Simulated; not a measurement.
# BaTiO3, a composed functional: a self-consistent calculation at fixed positions

Program: an electronic-structure code (development build), plane waves with its own PAW datasets. The cell matches entry 2100862 of the Crystallography Open Database, at 1.003 times its volume per atom.

## Input

Lengths are in Å, energies in eV and positions fractional. Keys for the starting density, mixing and convergence are left out.

```yaml
crystal:
  lattice:
    - [4.01006996, 0.0, 0.0]
    - [0.0, 4.01006996, 0.0]
    - [0.0, 0.0, 4.01006996]
  atoms:
    - { symbol: Ba, position: [0.5, 0.5, 0.5] }
    - { symbol: Ti, position: [0.0, 0.0, 0.0] }
    - { symbol: O, position: [0.5, 0.0, 0.0] }
    - { symbol: O, position: [0.0, 0.5, 0.0] }
    - { symbol: O, position: [0.0, 0.0, 0.5] }
kpoints:
  mp_grid: { grid: [5, 5, 5], shift: [0.5, 0.5, 0.5] }
magnetization:
  spin_polarized: false
scf:
  occupations: { method: fermi_dirac }
  lower_state_search: "off"
hamiltonian:
  pseudopotentials: { kind: paw }
  xc: { exchange: { slater: 0.67, rpbe: 0.33 }, correlation: lda }
basis:
  ecutwfc: 420
```

## Result

- Free energy: -10031.3203 eV per cell, -2006.2641 eV per atom (its zero depends on the PAW datasets)
- Energy extrapolated to zero smearing: -10031.3203 eV per cell
- Valence electrons: 40
- k-points at the start of the run: 10
- Spin: not polarised

Electrons near each atom are the smooth valence density's integral over a sphere (radii in Å: Ba 1.40, Ti 1.40, O 0.95). The spheres may overlap, only waves up to 11 Å⁻¹ are summed, and the values aren't ionic charges.

| Atom | Electrons |
|---|---|
| Ba 1 | 7.45 |
| Ti 2 | 11.66 |
| O 3 | 5.69 |
| O 4 | 5.69 |
| O 5 | 5.69 |

Long-wave Fourier components of the smooth valence density, as its integral over the cell times exp(-iG·r), in electrons:

| h k l | d, Å | Re | Im |
|---|---|---|---|
| 0 0 1 | 4.010 | 8.52 | 0.00 |
| 0 1 0 | 4.010 | 8.52 | 0.00 |
| 1 0 0 | 4.010 | 8.52 | 0.00 |
| 0 1 1 | 2.836 | 5.57 | 0.00 |
| 0 1 -1 | 2.836 | 5.57 | 0.00 |
| 1 0 1 | 2.836 | 5.57 | 0.00 |
| 1 0 -1 | 2.836 | 5.57 | 0.00 |
| 1 1 0 | 2.836 | 5.57 | 0.00 |
| 1 -1 0 | 2.836 | 5.57 | 0.00 |
| 1 1 1 | 2.315 | -7.06 | 0.00 |
| 1 1 -1 | 2.315 | -7.06 | 0.00 |
| 1 -1 1 | 2.315 | -7.06 | 0.00 |
| 1 -1 -1 | 2.315 | -7.06 | 0.00 |
| 0 0 2 | 2.005 | 14.9 | 0.00 |

This state isn't known to be the ground state.
